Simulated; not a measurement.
# Ni2Cl4, PBE +U: a self-consistent calculation at fixed positions

Program: an electronic-structure code (development build), plane waves with its own PAW datasets. The cell is a known structure type with other elements put in, at an estimated volume. It was generated, and needn't be a real material.

## Input

Lengths are in Å, energies in eV and positions fractional. Keys for the starting density, mixing and convergence are left out.

```yaml
crystal:
  lattice:
    - [5.68475584, 0.0, 0.0]
    - [0.0, 5.68475584, 0.0]
    - [0.0, 0.0, 3.73688378]
  atoms:
    - { symbol: Ni, position: [0.0, 0.0, 0.0], spin: 2.0 }
    - { symbol: Ni, position: [0.5, 0.5, 0.5], spin: -2.0 }
    - { symbol: Cl, position: [0.304, 0.304, 0.0] }
    - { symbol: Cl, position: [0.696, 0.696, 0.0] }
    - { symbol: Cl, position: [0.804, 0.196, 0.5] }
    - { symbol: Cl, position: [0.196, 0.804, 0.5] }
kpoints:
  mp_grid: { grid: [3, 3, 5], shift: [0.5, 0.5, 0.5] }
magnetization:
  spin_polarized: true
scf:
  occupations: { method: fermi_dirac, width: 0.032 }
hamiltonian:
  pseudopotentials: { kind: paw }
  xc: pbe
  hubbard:
    projectors: all-electron-ortho-atomic
    sites: [{ species: Ni, l: d, u_eff: 2.45 }]
basis:
  ecutwfc: 420
```

## Result

- Free energy: -15999.6385 eV per cell, -2666.6064 eV per atom (its zero depends on the PAW datasets)
- Energy extrapolated to zero smearing: -15999.6385 eV per cell
- Valence electrons: 64
- k-points at the start of the run: 12
- Spin: collinear
- Total spin moment of the cell: about 0.0 μB

Electrons near each atom are the smooth valence density's integral over a sphere (radii in Å: Ni 1.38, Cl 1.28). The spheres may overlap, only waves up to 11 Å⁻¹ are summed, and the values aren't ionic charges. The spin moments are the program's own, from other spheres that don't overlap.

| Atom | Electrons | Spin moment, μB |
|---|---|---|
| Ni 1 | 17.12 | 1.54 |
| Ni 2 | 17.12 | -1.54 |
| Cl 3 | 6.24 | -0.05 |
| Cl 4 | 6.24 | -0.05 |
| Cl 5 | 6.24 | 0.05 |
| Cl 6 | 6.24 | 0.05 |

Long-wave Fourier components of the smooth valence density, as its integral over the cell times exp(-iG·r), in electrons:

| h k l | d, Å | Re | Im |
|---|---|---|---|
| 1 1 0 | 4.020 | 31.9 | 0.00 |
| 1 -1 0 | 4.020 | 31.9 | 0.00 |
| 0 1 1 | 3.123 | 22.4 | 0.00 |
| 0 1 -1 | 3.123 | 22.4 | 0.00 |
| 1 0 1 | 3.123 | 22.4 | 0.00 |
| 1 0 -1 | 3.123 | 22.4 | 0.00 |
| 0 2 0 | 2.842 | 16.3 | 0.00 |
| 2 0 0 | 2.842 | 16.3 | 0.00 |
| 1 1 1 | 2.737 | -10.8 | 0.00 |
| 1 1 -1 | 2.737 | -10.8 | 0.00 |
| 1 -1 1 | 2.737 | 10.8 | 0.00 |
| 1 -1 -1 | 2.737 | 10.8 | 0.00 |
| 1 2 0 | 2.542 | 6.30 | 0.00 |
| 1 -2 0 | 2.542 | -6.30 | 0.00 |

This state isn't known to be the ground state.
